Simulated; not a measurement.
# LuS2Rb, PBEsol: a self-consistent calculation at fixed positions

Program: an electronic-structure code (development build), plane waves with its own PAW datasets. The cell is strained, with displaced atoms. It was generated, and needn't be a real material.

## Input

Lengths are in Å, energies in eV and positions fractional. Keys for the starting density, mixing and convergence are left out.

```yaml
crystal:
  lattice:
    - [2.03634, 3.534631, -0.003289]
    - [-2.047256, 3.540933, 0.00202]
    - [-0.006489, -2.359919, 7.806046]
  atoms:
    - { symbol: Lu, position: [0.459148, 0.548952, 0.499909] }
    - { symbol: S, position: [0.274098, 0.191669, 0.683438] }
    - { symbol: S, position: [0.718854, 0.814178, 0.300296] }
    - { symbol: Rb, position: [0.975768, 0.993327, 0.997036] }
kpoints:
  mp_grid: { grid: [5, 5, 3], shift: [0.5, 0.0, 0.0] }
magnetization:
  spin_polarized: false
scf:
  occupations: { method: fermi_dirac, width: 0.1135 }
  lower_state_search: "off"
hamiltonian:
  pseudopotentials: { kind: paw }
  xc: pbesol
basis:
  ecutwfc: 420
```

## Result

- Free energy: -19605.2739 eV per cell, -4901.3185 eV per atom (its zero depends on the PAW datasets)
- Energy extrapolated to zero smearing: -19605.2739 eV per cell
- Valence electrons: 46
- k-points at the start of the run: 38
- Spin: not polarised

Electrons near each atom are the smooth valence density's integral over a sphere (radii in Å: Lu 1.40, S 1.32, Rb 1.40). The spheres may overlap, only waves up to 11 Å⁻¹ are summed, and the values aren't ionic charges.

| Atom | Electrons |
|---|---|
| Lu 1 | 22.77 |
| S 2 | 5.37 |
| S 3 | 5.30 |
| Rb 4 | 7.46 |

Long-wave Fourier components of the smooth valence density, as its integral over the cell times exp(-iG·r), in electrons:

| h k l | d, Å | Re | Im |
|---|---|---|---|
| 0 0 1 | 7.806 | -19.4 | -0.10 |
| 0 0 2 | 3.903 | 19.2 | -0.35 |
| 0 1 0 | 3.503 | -10.1 | 5.78 |
| 1 1 -1 | 3.498 | -12.5 | 1.78 |
| 1 0 0 | 3.491 | -14.2 | -3.99 |
| 0 1 -1 | 3.388 | 15.7 | -5.01 |
| 1 1 0 | 3.386 | 16.6 | -0.03 |
| 1 0 -1 | 3.384 | 16.9 | 5.45 |
| 0 1 1 | 3.033 | 24.6 | -4.79 |
| 1 1 -2 | 3.028 | 26.1 | -0.71 |
| 1 0 1 | 3.021 | 26.1 | 5.49 |
| 1 0 -2 | 2.823 | -8.49 | -4.07 |
| 1 1 1 | 2.822 | -10.2 | 1.79 |
| 0 1 -2 | 2.822 | -10.3 | 4.89 |

This state isn't known to be the ground state.
